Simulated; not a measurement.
# YbAg2Ga2, a composed functional: a self-consistent calculation at fixed positions

Program: an electronic-structure code (development build), plane waves with its own PAW datasets. The cell is a known structure type with other elements put in, at an estimated volume. It was generated, and needn't be a real material.

## Input

Lengths are in Å, energies in eV and positions fractional. Keys for the starting density, mixing and convergence are left out.

```yaml
crystal:
  lattice:
    - [0.0, 4.24634448, 0.0]
    - [4.24634448, 0.0, 0.0]
    - [2.12317275, 2.12317275, -5.58486645]
  atoms:
    - { symbol: Yb, position: [0.0, 0.0, 0.0] }
    - { symbol: Ag, position: [0.75, 0.25, 0.5] }
    - { symbol: Ag, position: [0.25, 0.75, 0.5] }
    - { symbol: Ga, position: [0.375, 0.375, 0.25] }
    - { symbol: Ga, position: [0.625, 0.625, 0.75] }
kpoints:
  mp_grid: { grid: [5, 5, 3], shift: [0.0, 0.0, 0.0] }
magnetization:
  spin_polarized: false
scf:
  occupations: { method: fermi_dirac }
  lower_state_search: standard
hamiltonian:
  pseudopotentials: { kind: paw }
  xc: { exchange: r2scan, correlation: pbe }
basis:
  ecutwfc: 500
```

## Result

- Free energy: -36591.3399 eV per cell, -7318.2680 eV per atom (its zero depends on the PAW datasets)
- Energy extrapolated to zero smearing: -36591.2713 eV per cell
- Valence electrons: 88
- k-points at the start of the run: 24
- Spin: not polarised

Electrons near each atom are the smooth valence density's integral over a sphere (radii in Å: Yb 1.40, Ag 1.40, Ga 1.40). The spheres may overlap, only waves up to 11 Å⁻¹ are summed, and the values aren't ionic charges.

| Atom | Electrons |
|---|---|
| Yb 1 | 21.88 |
| Ag 2 | 18.30 |
| Ag 3 | 18.30 |
| Ga 4 | 12.21 |
| Ga 5 | 12.21 |

Long-wave Fourier components of the smooth valence density, as its integral over the cell times exp(-iG·r), in electrons:

| h k l | d, Å | Re | Im |
|---|---|---|---|
| 0 0 1 | 5.585 | -12.4 | 0.00 |
| 0 1 0 | 3.969 | 4.13 | 0.00 |
| 0 1 1 | 3.969 | 4.12 | 0.00 |
| 1 0 0 | 3.969 | 4.13 | 0.00 |
| 1 0 1 | 3.969 | 4.12 | 0.00 |
| 1 1 1 | 3.003 | 9.28 | 0.00 |
| 1 -1 0 | 3.003 | 9.29 | 0.00 |
| 0 1 2 | 2.800 | 28.1 | 0.00 |
| 0 1 -1 | 2.800 | 28.1 | 0.00 |
| 1 0 2 | 2.800 | 28.1 | 0.00 |
| 1 0 -1 | 2.800 | 28.1 | 0.00 |
| 0 0 2 | 2.792 | 22.1 | 0.00 |
| 1 1 0 | 2.645 | 38.0 | 0.00 |
| 1 -1 1 | 2.645 | 38.0 | 0.00 |

This state isn't known to be the ground state.
